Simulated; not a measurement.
# LuS2NaEr2Cl2O4H4, r2SCAN: a self-consistent calculation at fixed positions

Program: an electronic-structure code (development build), plane waves with its own PAW datasets. The cell is a stack of two films. It was generated, and needn't be a real material.

## Input

Lengths are in Å, energies in eV and positions fractional. Keys for the starting density, mixing and convergence are left out.

```yaml
crystal:
  lattice:
    - [7.130647, 0.002656, 0.002105]
    - [-0.001365, -3.668923, -0.001477]
    - [0.002552, 0.003482, 8.648327]
  atoms:
    - { symbol: Lu, position: [0.637019, 0.714195, 0.178552] }
    - { symbol: S, position: [0.393155, 0.20341, 0.182328] }
    - { symbol: S, position: [0.870283, 0.214622, 0.171776] }
    - { symbol: Na, position: [0.127222, 0.693787, 0.18148] }
    - { symbol: Er, position: [0.924227, 0.370746, 0.8211] }
    - { symbol: Er, position: [0.849437, 0.891781, 0.484261] }
    - { symbol: Cl, position: [0.250837, 0.87068, 0.796653] }
    - { symbol: Cl, position: [0.52437, 0.374908, 0.517756] }
    - { symbol: O, position: [0.758634, 0.886272, 0.721551] }
    - { symbol: O, position: [0.002679, 0.398353, 0.588782] }
    - { symbol: H, position: [0.623013, 0.886698, 0.740203] }
    - { symbol: H, position: [0.150924, 0.403412, 0.569431] }
    - { symbol: O, position: [0.164095, 0.887269, 0.390403] }
    - { symbol: O, position: [0.609688, 0.373212, 0.927657] }
    - { symbol: H, position: [0.264768, 0.873705, 0.459361] }
    - { symbol: H, position: [0.490018, 0.384923, 0.858212] }
kpoints:
  mp_grid: { grid: [3, 5, 2], shift: [0.0, 0.0, 0.5] }
magnetization:
  spin_polarized: false
scf:
  occupations: { method: gaussian, width: 0.0371 }
  lower_state_search: standard
hamiltonian:
  pseudopotentials: { kind: paw }
  xc: r2scan
basis:
  ecutwfc: 500
```

## Result

- Free energy: -46757.9662 eV per cell, -2922.3729 eV per atom (its zero depends on the PAW datasets)
- Energy extrapolated to zero smearing: -46757.9425 eV per cell
- Valence electrons: 132
- k-points at the start of the run: 15
- Spin: not polarised

Electrons near each atom are the smooth valence density's integral over a sphere (radii in Å: Lu 1.40, S 1.32, Na 1.40, Er 1.40, Cl 1.28, O 0.95, H 0.66). The spheres may overlap, only waves up to 11 Å⁻¹ are summed, and the values aren't ionic charges.

| Atom | Electrons |
|---|---|
| Lu 1 | 23.06 |
| S 2 | 5.39 |
| S 3 | 5.60 |
| Na 4 | 8.76 |
| Er 5 | 20.04 |
| Er 6 | 20.07 |
| Cl 7 | 6.22 |
| Cl 8 | 6.22 |
| O 9 | 5.93 |
| O 10 | 5.88 |
| H 11 | 1.00 |
| H 12 | 0.79 |
| O 13 | 5.87 |
| O 14 | 5.73 |
| H 15 | 1.15 |
| H 16 | 0.87 |

Long-wave Fourier components of the smooth valence density, as its integral over the cell times exp(-iG·r), in electrons:

| h k l | d, Å | Re | Im |
|---|---|---|---|
| 0 0 1 | 8.648 | -3.96 | -5.95 |
| 1 0 0 | 7.131 | 17.0 | 35.2 |
| 1 0 1 | 5.503 | -15.2 | 18.6 |
| 1 0 -1 | 5.500 | -12.3 | -21.6 |
| 0 0 2 | 4.324 | -14.0 | -6.26 |
| 1 0 2 | 3.698 | 7.33 | 16.3 |
| 1 0 -2 | 3.696 | -4.14 | -12.0 |
| 0 1 0 | 3.669 | -3.44 | 16.9 |
| 2 0 0 | 3.565 | -0.13 | -1.94 |
| 0 1 -1 | 3.378 | -45.6 | -0.68 |
| 0 1 1 | 3.377 | 8.55 | -13.8 |
| 2 0 1 | 3.297 | -24.0 | -8.83 |
| 2 0 -1 | 3.296 | 29.8 | -23.5 |
| 1 -1 0 | 3.263 | 7.71 | 5.66 |

This state isn't known to be the ground state.
